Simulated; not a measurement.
# Sb4Ir2, r2SCAN: a self-consistent calculation at fixed positions

Program: an electronic-structure code (development build), plane waves with its own PAW datasets. The cell is a known structure type with other elements put in, at an estimated volume. It was generated, and needn't be a real material.

## Input

Lengths are in Å, energies in eV and positions fractional. Keys for the starting density, mixing and convergence are left out.

```yaml
crystal:
  lattice:
    - [5.988395, 0.0, 0.0]
    - [0.0, 6.73897, 0.0]
    - [0.0, 0.0, 3.237299]
  atoms:
    - { symbol: Sb, position: [0.18, 0.36, 0.0] }
    - { symbol: Sb, position: [0.82, 0.64, 0.0] }
    - { symbol: Sb, position: [0.68, 0.14, 0.5] }
    - { symbol: Sb, position: [0.32, 0.86, 0.5] }
    - { symbol: Ir, position: [0.0, 0.0, 0.0] }
    - { symbol: Ir, position: [0.5, 0.5, 0.5] }
kpoints:
  mp_grid: { grid: [3, 3, 6], shift: [0.0, 0.5, 0.0] }
magnetization:
  spin_polarized: false
scf:
  occupations: { method: cold, width: 0.0576 }
  lower_state_search: "off"
hamiltonian:
  pseudopotentials: { kind: paw }
  xc: r2scan
basis:
  ecutwfc: 500
```

## Result

- Free energy: -49895.5304 eV per cell, -8315.9217 eV per atom (its zero depends on the PAW datasets)
- Energy extrapolated to zero smearing: -49895.5292 eV per cell
- Valence electrons: 94
- k-points at the start of the run: 16
- Spin: not polarised

Electrons near each atom are the smooth valence density's integral over a sphere (radii in Å: Sb 1.40, Ir 1.40). The spheres may overlap, only waves up to 11 Å⁻¹ are summed, and the values aren't ionic charges.

| Atom | Electrons |
|---|---|
| Sb 1 | 13.21 |
| Sb 2 | 13.21 |
| Sb 3 | 13.21 |
| Sb 4 | 13.21 |
| Ir 5 | 16.14 |
| Ir 6 | 16.14 |

Long-wave Fourier components of the smooth valence density, as the integral over the cell of the density times exp(-iG·r), in electrons:

| h k l | d, Å | Re | Im |
|---|---|---|---|
| 1 1 0 | 4.476 | 14.2 | 0.00 |
| 1 -1 0 | 4.476 | 14.2 | 0.00 |
| 0 2 0 | 3.369 | 15.0 | 0.00 |
| 2 0 0 | 2.994 | -2.51 | 0.00 |
| 1 2 0 | 2.937 | 30.8 | 0.00 |
| 1 -2 0 | 2.937 | -30.8 | 0.00 |
| 0 1 1 | 2.918 | -2.68 | 0.00 |
| 0 1 -1 | 2.918 | -2.68 | 0.00 |
| 1 0 1 | 2.848 | 33.5 | 0.00 |
| 1 0 -1 | 2.848 | 33.5 | 0.00 |
| 2 1 0 | 2.736 | -19.5 | 0.00 |
| 2 -1 0 | 2.736 | 19.5 | 0.00 |
| 1 1 1 | 2.623 | -21.9 | 0.00 |
| 1 1 -1 | 2.623 | -21.9 | 0.00 |

This state isn't known to be the ground state.
